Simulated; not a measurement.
# MgLiSiAu, PBE with spin-orbit coupling: a self-consistent calculation at fixed positions

Program: an electronic-structure code (development build), plane waves with its own PAW datasets. The cell is a known structure type with other elements put in, then strained and with its atoms displaced. It was generated, and needn't be a real material.

## Input

Lengths are in Å, energies in eV and positions fractional. Keys for the starting density, mixing and convergence are left out.

```yaml
crystal:
  lattice:
    - [0.002738, 3.117604, 3.115735]
    - [3.117513, -0.003377, 3.12185]
    - [3.110454, 3.11666, 0.003682]
  atoms:
    - { symbol: Mg, position: [0.513937, 0.549982, 0.416915] }
    - { symbol: Li, position: [0.718764, 0.746909, 0.752786] }
    - { symbol: Si, position: [0.006695, 0.044516, 0.970629] }
    - { symbol: Au, position: [0.229601, 0.233537, 0.21983] }
kpoints:
  mp_grid: { grid: [5, 5, 5], shift: [0.0, 0.0, 0.5] }
magnetization:
  noncollinear: true
  spin_orbit: true
scf:
  occupations: { method: fermi_dirac }
hamiltonian:
  pseudopotentials: { kind: paw_fr }
  xc: pbe
basis:
  ecutwfc: 420
```

## Result

- Free energy: -15952.0067 eV per cell, -3988.0017 eV per atom (its zero depends on the PAW datasets)
- Energy extrapolated to zero smearing: -15951.9988 eV per cell
- Valence electrons: 36
- k-points at the start of the run: 63
- Spin: spinor wavefunctions, with every site's spin moment under 0.01 μB

Electrons near each atom are the smooth valence density's integral over a sphere (radii in Å: Mg 1.40, Li 1.40, Si 1.40, Au 1.40). The spheres may overlap, only waves up to 11 Å⁻¹ are summed, and the values aren't ionic charges.

| Atom | Electrons |
|---|---|
| Mg 1 | 9.23 |
| Li 2 | 2.97 |
| Si 3 | 3.39 |
| Au 4 | 18.10 |

Long-wave Fourier components of the smooth valence density, as its integral over the cell times exp(-iG·r), in electrons:

| h k l | d, Å | Re | Im |
|---|---|---|---|
| 0 1 0 | 3.605 | -4.32 | -9.41 |
| 1 1 1 | 3.599 | -11.1 | 9.12 |
| 1 0 0 | 3.595 | -4.64 | -10.7 |
| 0 0 1 | 3.594 | -2.42 | -14.7 |
| 1 0 1 | 3.119 | -5.62 | -0.90 |
| 1 1 0 | 3.117 | -5.83 | -6.45 |
| 0 1 1 | 3.113 | -5.20 | -2.12 |
| 1 2 1 | 2.206 | 14.6 | 3.20 |
| 0 1 -1 | 2.205 | 13.8 | -5.21 |
| 1 -1 0 | 2.205 | 15.6 | 1.85 |
| 2 1 1 | 2.204 | 14.6 | 5.03 |
| 1 1 2 | 2.202 | 13.2 | 8.60 |
| 1 0 -1 | 2.199 | 14.7 | -3.68 |
| 1 -1 1 | 1.882 | -3.02 | -8.43 |

This state isn't known to be the ground state.
